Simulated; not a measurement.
# Y2Ta2O8, a composed functional: a self-consistent calculation at fixed positions

Program: an electronic-structure code (development build), plane waves with its own PAW datasets. The cell matches entry 9011071 of the Crystallography Open Database, at 0.964 times its volume per atom.

## Input

Lengths are in Å, energies in eV and positions fractional. Keys for the starting density, mixing and convergence are left out.

```yaml
crystal:
  lattice:
    - [5.2278965, 0.0, 0.0]
    - [0.0, 5.38497049, 0.0]
    - [-0.56620727, 0.0, 5.01625165]
  atoms:
    - { symbol: "Y", position: [0.25, 0.7694, 0.0] }
    - { symbol: "Y", position: [0.75, 0.2306, 0.0] }
    - { symbol: Ta, position: [0.25, 0.3056, 0.5] }
    - { symbol: Ta, position: [0.75, 0.6944, 0.5] }
    - { symbol: O, position: [0.49, 0.462, 0.266] }
    - { symbol: O, position: [0.01, 0.462, 0.734] }
    - { symbol: O, position: [0.51, 0.538, 0.734] }
    - { symbol: O, position: [0.99, 0.538, 0.266] }
    - { symbol: O, position: [0.081, 0.069, 0.258] }
    - { symbol: O, position: [0.419, 0.069, 0.742] }
    - { symbol: O, position: [0.919, 0.931, 0.742] }
    - { symbol: O, position: [0.581, 0.931, 0.258] }
kpoints:
  mp_grid: { grid: [4, 4, 4], shift: [0.0, 0.5, 0.0] }
magnetization:
  spin_polarized: false
scf:
  occupations: { method: cold, width: 0.0267 }
  lower_state_search: "off"
hamiltonian:
  pseudopotentials: { kind: paw }
  xc: { exchange: { slater: 0.61, rpbe: 0.39 }, correlation: lda }
basis:
  ecutwfc: 420
```

## Result

- Free energy: -31776.3106 eV per cell, -2648.0259 eV per atom (its zero depends on the PAW datasets)
- Energy extrapolated to zero smearing: -31776.3106 eV per cell
- Valence electrons: 96
- k-points at the start of the run: 20
- Spin: not polarised

Electrons near each atom are the smooth valence density's integral over a sphere (radii in Å: Y 1.40, Ta 1.40, O 0.95). The spheres may overlap, only waves up to 11 Å⁻¹ are summed, and the values aren't ionic charges.

| Atom | Electrons |
|---|---|
| Y 1 | 9.07 |
| Y 2 | 9.07 |
| Ta 3 | 11.90 |
| Ta 4 | 11.90 |
| O 5 | 5.82 |
| O 6 | 5.82 |
| O 7 | 5.82 |
| O 8 | 5.82 |
| O 9 | 5.80 |
| O 10 | 5.80 |
| O 11 | 5.80 |
| O 12 | 5.80 |

Long-wave Fourier components of the smooth valence density, as its integral over the cell times exp(-iG·r), in electrons:

| h k l | d, Å | Re | Im |
|---|---|---|---|
| 0 1 0 | 5.385 | -6.12 | 0.00 |
| 0 0 1 | 5.016 | -6.54 | 0.00 |
| 1 1 0 | 3.739 | -6.42 | 0.00 |
| 1 -1 0 | 3.739 | 6.42 | 0.00 |
| 0 1 1 | 3.671 | 7.91 | 0.00 |
| 0 1 -1 | 3.671 | 7.91 | 0.00 |
| 1 1 -1 | 3.121 | 26.3 | 0.00 |
| 1 -1 -1 | 3.121 | -26.3 | 0.00 |
| 1 1 1 | 2.888 | 19.5 | 0.00 |
| 1 -1 1 | 2.888 | -19.5 | 0.00 |
| 0 2 0 | 2.692 | 8.22 | 0.00 |
| 2 0 0 | 2.598 | 5.17 | 0.00 |
| 0 0 2 | 2.508 | -12.7 | 0.00 |
| 2 0 -1 | 2.420 | 11.0 | 0.00 |

This state isn't known to be the ground state.
